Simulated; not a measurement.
# Sm2Cs2Se6Zn2, r2SCAN: a self-consistent calculation at fixed positions

Program: an electronic-structure code (development build), plane waves with its own PAW datasets. The cell is disordered. It was generated, and needn't be a real material.

## Input

Lengths are in Å, energies in eV and positions fractional. Keys for the starting density, mixing and convergence are left out.

```yaml
crystal:
  lattice:
    - [6.536123, -0.045676, 0.016549]
    - [-0.42023, 7.312491, 0.241999]
    - [0.790267, -1.009765, 8.382997]
  atoms:
    - { symbol: Sm, position: [0.378261, 0.314525, 0.851562] }
    - { symbol: Sm, position: [0.517969, 0.317939, 0.257864] }
    - { symbol: Cs, position: [0.895591, 0.122467, 0.633682] }
    - { symbol: Cs, position: [0.475437, 0.824261, 0.346689] }
    - { symbol: Se, position: [0.01653, 0.971315, 0.241871] }
    - { symbol: Se, position: [0.759306, 0.025285, 0.025385] }
    - { symbol: Se, position: [0.896196, 0.378125, 0.99754] }
    - { symbol: Se, position: [0.080054, 0.668919, 0.614538] }
    - { symbol: Se, position: [0.818836, 0.691032, 0.879991] }
    - { symbol: Se, position: [0.215687, 0.77236, 0.001469] }
    - { symbol: Zn, position: [0.472013, 0.716715, 0.73575] }
    - { symbol: Zn, position: [0.079521, 0.498969, 0.26149] }
kpoints:
  mp_grid: { grid: [3, 3, 2], shift: [0.0, 0.5, 0.0] }
magnetization:
  spin_polarized: false
scf:
  occupations: { method: fermi_dirac }
  lower_state_search: standard
hamiltonian:
  pseudopotentials: { kind: paw }
  xc: r2scan
basis:
  ecutwfc: 500
```

## Result

- Free energy: -67399.4513 eV per cell, -5616.6209 eV per atom (its zero depends on the PAW datasets)
- Energy extrapolated to zero smearing: -67399.2321 eV per cell
- Valence electrons: 170
- k-points at the start of the run: 10
- Spin: not polarised

Electrons near each atom are the smooth valence density's integral over a sphere (radii in Å: Sm 1.40, Cs 1.40, Se 1.40, Zn 1.40). The spheres may overlap, only waves up to 11 Å⁻¹ are summed, and the values aren't ionic charges.

| Atom | Electrons |
|---|---|
| Sm 1 | 13.61 |
| Sm 2 | 13.65 |
| Cs 3 | 6.68 |
| Cs 4 | 6.70 |
| Se 5 | 14.89 |
| Se 6 | 14.93 |
| Se 7 | 14.97 |
| Se 8 | 14.82 |
| Se 9 | 14.85 |
| Se 10 | 14.88 |
| Zn 11 | 10.99 |
| Zn 12 | 10.94 |

Long-wave Fourier components of the smooth valence density, as the integral over the cell of the density times exp(-iG·r), in electrons:

| h k l | d, Å | Re | Im |
|---|---|---|---|
| 0 0 1 | 8.410 | 42.3 | -0.58 |
| 0 1 0 | 7.286 | -8.27 | 18.5 |
| 1 0 0 | 6.496 | 23.5 | 1.81 |
| 0 1 -1 | 5.757 | 21.0 | 8.52 |
| 1 0 1 | 5.384 | 3.97 | 8.54 |
| 0 1 1 | 5.287 | -17.9 | -18.8 |
| 1 -1 0 | 4.989 | -13.2 | -0.98 |
| 1 0 -1 | 4.928 | 8.10 | 23.9 |
| 1 1 0 | 4.719 | 15.0 | 27.2 |
| 1 -1 1 | 4.556 | -6.56 | 2.16 |
| 0 0 2 | 4.205 | -8.00 | 5.83 |
| 1 1 1 | 4.134 | 6.05 | -13.3 |
| 1 1 -1 | 4.097 | -5.22 | 14.5 |
| 1 -1 -1 | 4.067 | -0.30 | -3.64 |

This state isn't known to be the ground state. Spin polarisation was switched off, and a magnetic state may lie much lower.
